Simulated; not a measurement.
# Tl13Os, r2SCAN: a self-consistent calculation at fixed positions

Program: an electronic-structure code (development build), plane waves with its own PAW datasets. The cell is a slab in vacuum. It was generated, and needn't be a real material.

## Input

Lengths are in Å, energies in eV and positions fractional. Keys for the starting density, mixing and convergence are left out.

```yaml
crystal:
  lattice:
    - [6.39816, 0.0, 0.0]
    - [-1.487112, -8.306647, 0.0]
    - [0.0, 0.0, 18.582514]
  atoms:
    - { symbol: Tl, position: [0.225973, 0.002501, 0.204983] }
    - { symbol: Tl, position: [0.609368, 0.754461, 0.123341] }
    - { symbol: Tl, position: [0.628986, 0.501479, 0.322139] }
    - { symbol: Tl, position: [0.165375, 0.692918, 0.372423] }
    - { symbol: Os, position: [0.550021, 0.098289, 0.043566] }
    - { symbol: Tl, position: [0.73138, 0.147437, 0.197955] }
    - { symbol: Tl, position: [0.150835, 0.665171, 0.051196] }
    - { symbol: Tl, position: [0.085272, 0.262228, 0.317788] }
    - { symbol: Tl, position: [0.77587, 0.41317, 0.037838] }
    - { symbol: Tl, position: [0.355975, 0.327792, 0.136694] }
    - { symbol: Tl, position: [0.565259, 0.122806, 0.377166] }
    - { symbol: Tl, position: [0.829209, 0.848261, 0.308393] }
    - { symbol: Tl, position: [0.986289, 0.596083, 0.192063] }
    - { symbol: Tl, position: [0.995937, 0.037945, 0.04249] }
kpoints:
  mp_grid: { grid: [3, 2, 1], shift: [0.0, 0.5, 0.0] }
magnetization:
  spin_polarized: false
scf:
  occupations: { method: methfessel_paxton, width: 0.2086 }
  lower_state_search: "off"
hamiltonian:
  pseudopotentials: { kind: paw }
  xc: r2scan
basis:
  ecutwfc: 500
```

## Result

- Free energy: -160350.6633 eV per cell, -11453.6188 eV per atom (its zero depends on the PAW datasets)
- Energy extrapolated to zero smearing: -160350.6587 eV per cell
- Valence electrons: 185
- k-points at the start of the run: 3
- Spin: not polarised

Electrons near each atom are the smooth valence density's integral over a sphere (radii in Å: Tl 1.40, Os 1.40). The spheres may overlap, only waves up to 11 Å⁻¹ are summed, and the values aren't ionic charges.

| Atom | Electrons |
|---|---|
| Tl 1 | 11.26 |
| Tl 2 | 11.21 |
| Tl 3 | 11.22 |
| Tl 4 | 11.19 |
| Os 5 | 14.43 |
| Tl 6 | 11.26 |
| Tl 7 | 11.28 |
| Tl 8 | 11.20 |
| Tl 9 | 11.29 |
| Tl 10 | 11.26 |
| Tl 11 | 11.18 |
| Tl 12 | 11.30 |
| Tl 13 | 11.29 |
| Tl 14 | 11.20 |

Long-wave Fourier components of the smooth valence density, as its integral over the cell times exp(-iG·r), in electrons:

| h k l | d, Å | Re | Im |
|---|---|---|---|
| 0 0 1 | 18.582 | 48.2 | -122 |
| 0 0 2 | 9.291 | -11.1 | -21.8 |
| 0 1 0 | 8.307 | 9.91 | -8.09 |
| 0 1 1 | 7.583 | 2.63 | -11.5 |
| 0 1 -1 | 7.583 | 8.94 | -1.86 |
| 1 0 0 | 6.298 | 4.50 | 12.9 |
| 0 0 3 | 6.194 | 34.4 | -34.6 |
| 0 1 2 | 6.193 | -0.86 | -6.36 |
| 0 1 -2 | 6.193 | 4.88 | 1.24 |
| 1 0 1 | 5.965 | 7.24 | 0.54 |
| 1 0 -1 | 5.965 | -7.44 | 10.3 |
| 1 -1 0 | 5.508 | -16.4 | -17.9 |
| 1 -1 1 | 5.280 | -17.8 | -4.20 |
| 1 -1 -1 | 5.280 | 2.30 | -7.38 |

This state isn't known to be the ground state.
